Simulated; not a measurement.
# Se8Tl4Au2C2, r2SCAN: a self-consistent calculation at fixed positions

Program: an electronic-structure code (development build), plane waves with its own PAW datasets. The cell is a known structure type with other elements put in, then strained and with its atoms displaced. It was generated, and needn't be a real material.

## Input

Lengths are in Å, energies in eV and positions fractional. Keys for the starting density, mixing and convergence are left out.

```yaml
crystal:
  lattice:
    - [6.379938, -0.001713, 0.003706]
    - [-0.001768, 6.575172, -0.001711]
    - [-0.602862, -0.00219, 9.055018]
  atoms:
    - { symbol: Se, position: [0.878778, 0.458028, 0.231697] }
    - { symbol: Se, position: [0.086437, 0.971644, 0.755483] }
    - { symbol: Se, position: [0.096943, 0.511337, 0.764985] }
    - { symbol: Se, position: [0.918254, 0.028081, 0.203679] }
    - { symbol: Tl, position: [0.407623, 0.246328, 0.149955] }
    - { symbol: Tl, position: [0.56177, 0.757144, 0.836294] }
    - { symbol: Se, position: [0.302673, 0.220771, 0.511347] }
    - { symbol: Se, position: [0.692285, 0.742826, 0.496968] }
    - { symbol: Au, position: [0.022014, 0.46893, 0.985917] }
    - { symbol: Au, position: [0.041444, 0.989791, 0.993635] }
    - { symbol: C, position: [0.243505, 0.220949, 0.713523] }
    - { symbol: C, position: [0.743344, 0.730873, 0.263009] }
    - { symbol: Tl, position: [0.809309, 0.251001, 0.540781] }
    - { symbol: Tl, position: [0.195742, 0.741385, 0.462599] }
    - { symbol: Se, position: [0.562961, 0.254034, 0.851727] }
    - { symbol: Se, position: [0.463291, 0.759225, 0.161124] }
kpoints:
  mp_grid: { grid: [3, 3, 2], shift: [0.5, 0.0, 0.5] }
magnetization:
  spin_polarized: false
scf:
  occupations: { method: fermi_dirac }
  lower_state_search: "off"
hamiltonian:
  pseudopotentials: { kind: paw }
  xc: r2scan
basis:
  ecutwfc: 500
```

## Result

- Free energy: -116484.7596 eV per cell, -7280.2975 eV per atom (its zero depends on the PAW datasets)
- Energy extrapolated to zero smearing: -116484.6387 eV per cell
- Valence electrons: 226
- k-points at the start of the run: 9
- Spin: not polarised

Electrons near each atom are the smooth valence density's integral over a sphere (radii in Å: Se 1.40, Tl 1.40, Au 1.40, C 1.06). The spheres may overlap, only waves up to 11 Å⁻¹ are summed, and the values aren't ionic charges.

| Atom | Electrons |
|---|---|
| Se 1 | 15.14 |
| Se 2 | 15.47 |
| Se 3 | 15.48 |
| Se 4 | 15.38 |
| Tl 5 | 11.18 |
| Tl 6 | 11.16 |
| Se 7 | 15.15 |
| Se 8 | 14.91 |
| Au 9 | 18.18 |
| Au 10 | 18.37 |
| C 11 | 3.68 |
| C 12 | 3.57 |
| Tl 13 | 11.18 |
| Tl 14 | 11.16 |
| Se 15 | 14.84 |
| Se 16 | 15.07 |

Long-wave Fourier components of the smooth valence density, as its integral over the cell times exp(-iG·r), in electrons:

| h k l | d, Å | Re | Im |
|---|---|---|---|
| 0 0 1 | 9.055 | 19.3 | 3.79 |
| 0 1 0 | 6.575 | 3.13 | -4.76 |
| 1 0 0 | 6.366 | 31.2 | -5.18 |
| 1 0 -1 | 5.377 | -4.43 | -7.17 |
| 0 1 -1 | 5.322 | -8.30 | -4.38 |
| 0 1 1 | 5.319 | 10.4 | -4.74 |
| 1 0 1 | 5.054 | 34.1 | 0.49 |
| 1 -1 0 | 4.575 | 8.99 | -0.81 |
| 1 1 0 | 4.572 | -7.86 | -13.2 |
| 0 0 2 | 4.528 | 0.42 | -5.42 |
| 1 -1 -1 | 4.163 | -16.3 | 4.96 |
| 1 1 -1 | 4.162 | 26.0 | 1.43 |
| 1 -1 1 | 4.008 | 2.12 | 1.26 |
| 1 1 1 | 4.005 | -5.05 | -0.17 |

This state isn't known to be the ground state.
